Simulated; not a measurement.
# PrSi2Os2, r2SCAN: a self-consistent calculation at fixed positions

Program: an electronic-structure code (development build), plane waves with its own PAW datasets. The cell is strained, with displaced atoms. It was generated, and needn't be a real material.

## Input

Lengths are in Å, energies in eV and positions fractional. Keys for the starting density, mixing and convergence are left out.

```yaml
crystal:
  lattice:
    - [0.022548, 4.240625, 0.076253]
    - [4.204609, 0.022548, 0.034312]
    - [2.072823, 2.041013, -4.798949]
  atoms:
    - { symbol: Pr, position: [0.004584, 0.018112, 0.997115], spin: 2.0 }
    - { symbol: Si, position: [0.329143, 0.382532, 0.311012] }
    - { symbol: Si, position: [0.64577, 0.650626, 0.711754] }
    - { symbol: Os, position: [0.715672, 0.21118, 0.501484], spin: -2.0 }
    - { symbol: Os, position: [0.29748, 0.775527, 0.485333], spin: 2.0 }
kpoints:
  mp_grid: { grid: [5, 5, 4], shift: [0.0, 0.5, 0.0] }
magnetization:
  spin_polarized: true
scf:
  occupations: { method: fermi_dirac }
hamiltonian:
  pseudopotentials: { kind: paw }
  xc: r2scan
basis:
  ecutwfc: 500
```

## Result

- Free energy: -31024.2014 eV per cell, -6204.8403 eV per atom (its zero depends on the PAW datasets)
- Energy extrapolated to zero smearing: -31024.1466 eV per cell
- Valence electrons: 53
- k-points at the start of the run: 51
- Spin: collinear
- Total spin moment of the cell: about 2.2 μB

Electrons near each atom are the smooth valence density's integral over a sphere (radii in Å: Pr 1.40, Si 1.40, Os 1.40). The spheres may overlap, only waves up to 11 Å⁻¹ are summed, and the values aren't ionic charges. The spin moments are the program's own, from other spheres that don't overlap.

| Atom | Electrons | Spin moment, μB |
|---|---|---|
| Pr 1 | 10.45 | 2.14 |
| Si 2 | 4.43 | 0.00 |
| Si 3 | 4.29 | 0.00 |
| Os 4 | 15.42 | -0.04 |
| Os 5 | 15.44 | -0.04 |

Long-wave Fourier components of the smooth valence density, as the integral over the cell of the density times exp(-iG·r), in electrons:

| h k l | d, Å | Re | Im |
|---|---|---|---|
| 0 0 1 | 4.851 | -18.0 | -0.79 |
| 1 0 0 | 3.937 | -0.28 | -0.15 |
| 0 1 0 | 3.881 | 9.63 | -0.41 |
| 0 1 1 | 3.835 | 2.24 | -0.68 |
| 1 0 1 | 3.833 | 9.82 | -0.10 |
| 1 1 1 | 3.000 | -9.08 | -1.68 |
| 1 -1 0 | 2.970 | -10.5 | 2.45 |
| 1 0 -1 | 2.618 | 10.6 | -0.40 |
| 1 1 0 | 2.595 | 17.9 | -0.57 |
| 0 1 -1 | 2.584 | 1.75 | -0.67 |
| 1 -1 -1 | 2.549 | 18.7 | -1.77 |
| 0 1 2 | 2.543 | 6.94 | -0.44 |
| 1 0 2 | 2.527 | 3.03 | -0.13 |
| 1 -1 1 | 2.517 | 18.7 | -0.28 |

This state isn't known to be the ground state. An open f shell has many self-consistent states, and a run often ends in a higher one.
